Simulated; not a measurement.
# Pt8Pr2Sn2, PBE: a self-consistent calculation at fixed positions

Program: an electronic-structure code (development build), plane waves with its own PAW datasets. The cell is a known structure type with other elements put in, then strained and with its atoms displaced. It was generated, and needn't be a real material.

## Input

Lengths are in Å, energies in eV and positions fractional. Keys for the starting density, mixing and convergence are left out.

```yaml
crystal:
  lattice:
    - [3.02014, 5.205447, 0.005465]
    - [-3.007517, 5.198159, -0.011291]
    - [0.022194, -0.004456, 7.957157]
  atoms:
    - { symbol: Pt, position: [0.502091, 0.485202, 0.309983] }
    - { symbol: Pt, position: [0.495592, 0.985637, 0.312197] }
    - { symbol: Pt, position: [0.008815, 0.492919, 0.305483] }
    - { symbol: Pt, position: [0.995984, 0.512466, 0.69649] }
    - { symbol: Pt, position: [0.498121, 0.009889, 0.696349] }
    - { symbol: Pt, position: [0.492994, 0.509015, 0.698737] }
    - { symbol: Pr, position: [0.016633, 0.992025, 0.495285] }
    - { symbol: Pt, position: [0.327782, 0.340548, 0.000752] }
    - { symbol: Pt, position: [0.670144, 0.670687, 0.992561] }
    - { symbol: Pr, position: [0.018848, 0.991102, 0.002118] }
    - { symbol: Sn, position: [0.320529, 0.342864, 0.493568] }
    - { symbol: Sn, position: [0.662556, 0.674585, 0.505264] }
kpoints:
  mp_grid: { grid: [4, 4, 3], shift: [0.5, 0.0, 0.0] }
magnetization:
  spin_polarized: false
scf:
  occupations: { method: fermi_dirac }
  lower_state_search: "off"
hamiltonian:
  pseudopotentials: { kind: paw }
  xc: pbe
basis:
  ecutwfc: 420
```

## Result

- Free energy: -126096.7160 eV per cell, -10508.0597 eV per atom (its zero depends on the PAW datasets)
- Energy extrapolated to zero smearing: -126096.1174 eV per cell
- Valence electrons: 198
- k-points at the start of the run: 24
- Spin: not polarised

Electrons near each atom are the smooth valence density's integral over a sphere (radii in Å: Pt 1.40, Pr 1.40, Sn 1.40). The spheres may overlap, only waves up to 11 Å⁻¹ are summed, and the values aren't ionic charges.

| Atom | Electrons |
|---|---|
| Pt 1 | 17.31 |
| Pt 2 | 17.33 |
| Pt 3 | 17.32 |
| Pt 4 | 17.27 |
| Pt 5 | 17.25 |
| Pt 6 | 17.22 |
| Pr 7 | 10.35 |
| Pt 8 | 16.70 |
| Pt 9 | 16.69 |
| Pr 10 | 10.20 |
| Sn 11 | 13.97 |
| Sn 12 | 13.86 |

Long-wave Fourier components of the smooth valence density, as its integral over the cell times exp(-iG·r), in electrons:

| h k l | d, Å | Re | Im |
|---|---|---|---|
| 0 0 1 | 7.957 | -26.6 | 0.83 |
| 1 0 0 | 5.221 | -36.8 | -4.31 |
| 0 1 0 | 5.210 | -38.3 | 2.58 |
| 1 1 0 | 5.202 | -38.8 | 0.32 |
| 1 0 1 | 4.374 | 4.89 | -0.28 |
| 0 1 -1 | 4.370 | 8.17 | 0.43 |
| 1 0 -1 | 4.357 | 8.63 | 1.90 |
| 1 1 -1 | 4.356 | 6.43 | 0.82 |
| 1 1 1 | 4.352 | 5.84 | -0.62 |
| 0 1 1 | 4.348 | 2.38 | -0.75 |
| 0 0 2 | 3.978 | 1.21 | 3.99 |
| 1 0 2 | 3.171 | 10.2 | -2.94 |
| 0 1 -2 | 3.170 | 8.95 | 1.91 |
| 1 1 -2 | 3.162 | 7.67 | -0.38 |

This state isn't known to be the ground state.
